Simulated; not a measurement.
# RbFeF3, r2SCAN with spin-orbit coupling: a self-consistent calculation at fixed positions

Program: an electronic-structure code (development build), plane waves with its own PAW datasets. The cell is a known structure type with other elements put in, at an estimated volume. It was generated, and needn't be a real material.

## Input

Lengths are in Å, energies in eV and positions fractional. Keys for the starting density, mixing and convergence are left out.

```yaml
crystal:
  lattice:
    - [4.028763, 0.0, 0.0]
    - [0.0, 4.028763, 0.0]
    - [0.0, 0.0, 4.028763]
  atoms:
    - { symbol: Rb, position: [0.5, 0.5, 0.5] }
    - { symbol: Fe, position: [0.0, 0.0, 0.0], spin: 4, spin_axis: [1.0, 0.0, 0.0] }
    - { symbol: F, position: [0.5, 0.0, 0.0] }
    - { symbol: F, position: [0.0, 0.5, 0.0] }
    - { symbol: F, position: [0.0, 0.0, 0.5] }
kpoints:
  mp_grid: { grid: [5, 5, 5], shift: [0.0, 0.0, 0.0] }
magnetization:
  noncollinear: true
  spin_orbit: true
scf:
  occupations: { method: fermi_dirac, width: 0.069 }
hamiltonian:
  pseudopotentials: { kind: paw_fr }
  xc: r2scan
basis:
  ecutwfc: 500
```

## Result

- Free energy: -10192.1256 eV per cell, -2038.4251 eV per atom (its zero depends on the PAW datasets)
- Energy extrapolated to zero smearing: -10192.1228 eV per cell
- Valence electrons: 46
- k-points at the start of the run: 18
- Spin: spinor wavefunctions
- Total spin moment of the cell: about (4.0, 0.0, 0.0) μB

Electrons near each atom are the smooth valence density's integral over a sphere (radii in Å: Rb 1.40, Fe 1.40, F 0.96). The spheres may overlap, only waves up to 11 Å⁻¹ are summed, and the values aren't ionic charges. The spin moments are the program's own, under a smooth weight round each atom that overlaps its neighbours', so an atom can show some of a neighbour's spin and they needn't add up to the total.

| Atom | Electrons | Spin moment (x, y, z), μB |
|---|---|---|
| Rb 1 | 7.51 | 0.00, 0.00, 0.00 |
| Fe 2 | 15.69 | 3.53, 0.00, 0.00 |
| F 3 | 6.79 | 0.38, 0.00, 0.00 |
| F 4 | 6.79 | 0.30, 0.00, 0.00 |
| F 5 | 6.79 | 0.30, 0.00, 0.00 |

Long-wave Fourier components of the smooth valence density, as its integral over the cell times exp(-iG·r), in electrons:

| h k l | d, Å | Re | Im |
|---|---|---|---|
| 0 0 1 | 4.029 | 13.3 | 0.00 |
| 0 1 0 | 4.029 | 13.3 | 0.00 |
| 1 0 0 | 4.029 | 13.5 | 0.00 |
| 0 1 1 | 2.849 | 9.47 | 0.00 |
| 0 1 -1 | 2.849 | 9.47 | 0.00 |
| 1 0 1 | 2.849 | 9.55 | 0.00 |
| 1 0 -1 | 2.849 | 9.55 | 0.00 |
| 1 1 0 | 2.849 | 9.55 | 0.00 |
| 1 -1 0 | 2.849 | 9.55 | 0.00 |
| 1 1 1 | 2.326 | -7.02 | 0.00 |
| 1 1 -1 | 2.326 | -7.02 | 0.00 |
| 1 -1 1 | 2.326 | -7.02 | 0.00 |
| 1 -1 -1 | 2.326 | -7.02 | 0.00 |
| 0 0 2 | 2.014 | 22.5 | 0.00 |

A later search on this cell and these settings reached a state 4.2 meV per atom lower, so the state above isn't the ground state.
